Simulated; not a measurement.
# Cu2As8, r2SCAN: a self-consistent calculation at fixed positions

Program: an electronic-structure code (development build), plane waves with its own PAW datasets. The cell is a known structure type with other elements put in, then strained and with its atoms displaced. It was generated, and needn't be a real material.

## Input

Lengths are in Å, energies in eV and positions fractional. Keys for the starting density, mixing and convergence are left out.

```yaml
crystal:
  lattice:
    - [5.395534, 0.12251, 0.159032]
    - [2.569343, -5.682614, 0.069481]
    - [1.920363, 0.037492, -5.33483]
  atoms:
    - { symbol: Cu, position: [0.062019, 0.874509, 0.756492], spin: 1.0 }
    - { symbol: Cu, position: [0.933187, 0.135788, 0.252182], spin: 1.0 }
    - { symbol: As, position: [0.373347, 0.810106, 0.319489] }
    - { symbol: As, position: [0.808348, 0.821082, 0.181841] }
    - { symbol: As, position: [0.652021, 0.169585, 0.673219] }
    - { symbol: As, position: [0.183843, 0.172688, 0.825838] }
    - { symbol: As, position: [0.488337, 0.562232, 0.803508] }
    - { symbol: As, position: [0.943458, 0.560185, 0.678715] }
    - { symbol: As, position: [0.512157, 0.435236, 0.189215] }
    - { symbol: As, position: [0.050539, 0.443602, 0.316554] }
kpoints:
  mp_grid: { grid: [4, 3, 4], shift: [0.0, 0.0, 0.0] }
magnetization:
  spin_polarized: true
scf:
  occupations: { method: gaussian, width: 0.149 }
hamiltonian:
  pseudopotentials: { kind: paw }
  xc: r2scan
basis:
  ecutwfc: 500
```

## Result

- Free energy: -52175.0920 eV per cell, -5217.5092 eV per atom (its zero depends on the PAW datasets)
- Energy extrapolated to zero smearing: -52175.0741 eV per cell
- Valence electrons: 158
- k-points at the start of the run: 26
- Spin: collinear, with every site's spin moment under 0.01 μB

Electrons near each atom are the smooth valence density's integral over a sphere (radii in Å: Cu 1.40, As 1.40). The spheres may overlap, only waves up to 11 Å⁻¹ are summed, and the values aren't ionic charges.

| Atom | Electrons |
|---|---|
| Cu 1 | 19.01 |
| Cu 2 | 19.00 |
| As 3 | 14.42 |
| As 4 | 14.41 |
| As 5 | 14.30 |
| As 6 | 14.31 |
| As 7 | 14.49 |
| As 8 | 14.67 |
| As 9 | 14.54 |
| As 10 | 14.72 |

Long-wave Fourier components of the smooth valence density, as its integral over the cell times exp(-iG·r), in electrons:

| h k l | d, Å | Re | Im |
|---|---|---|---|
| 0 1 0 | 5.739 | -1.85 | 0.28 |
| 0 0 1 | 5.389 | -1.46 | -0.50 |
| 1 0 0 | 4.759 | 23.3 | 2.46 |
| 1 1 0 | 4.607 | 23.7 | -1.44 |
| 1 0 1 | 4.220 | 4.31 | -0.31 |
| 1 1 1 | 4.117 | -2.96 | 1.23 |
| 0 1 1 | 3.932 | 0.01 | 2.05 |
| 0 1 -1 | 3.926 | 4.09 | -2.15 |
| 1 0 -1 | 3.146 | -15.8 | -3.02 |
| 1 -1 0 | 3.132 | 13.4 | 2.78 |
| 1 1 -1 | 3.100 | 15.3 | -1.80 |
| 1 2 0 | 3.005 | 13.6 | -1.07 |
| 1 -1 1 | 2.961 | 66.3 | -0.40 |
| 0 2 0 | 2.870 | 2.10 | -2.01 |

This state isn't known to be the ground state.
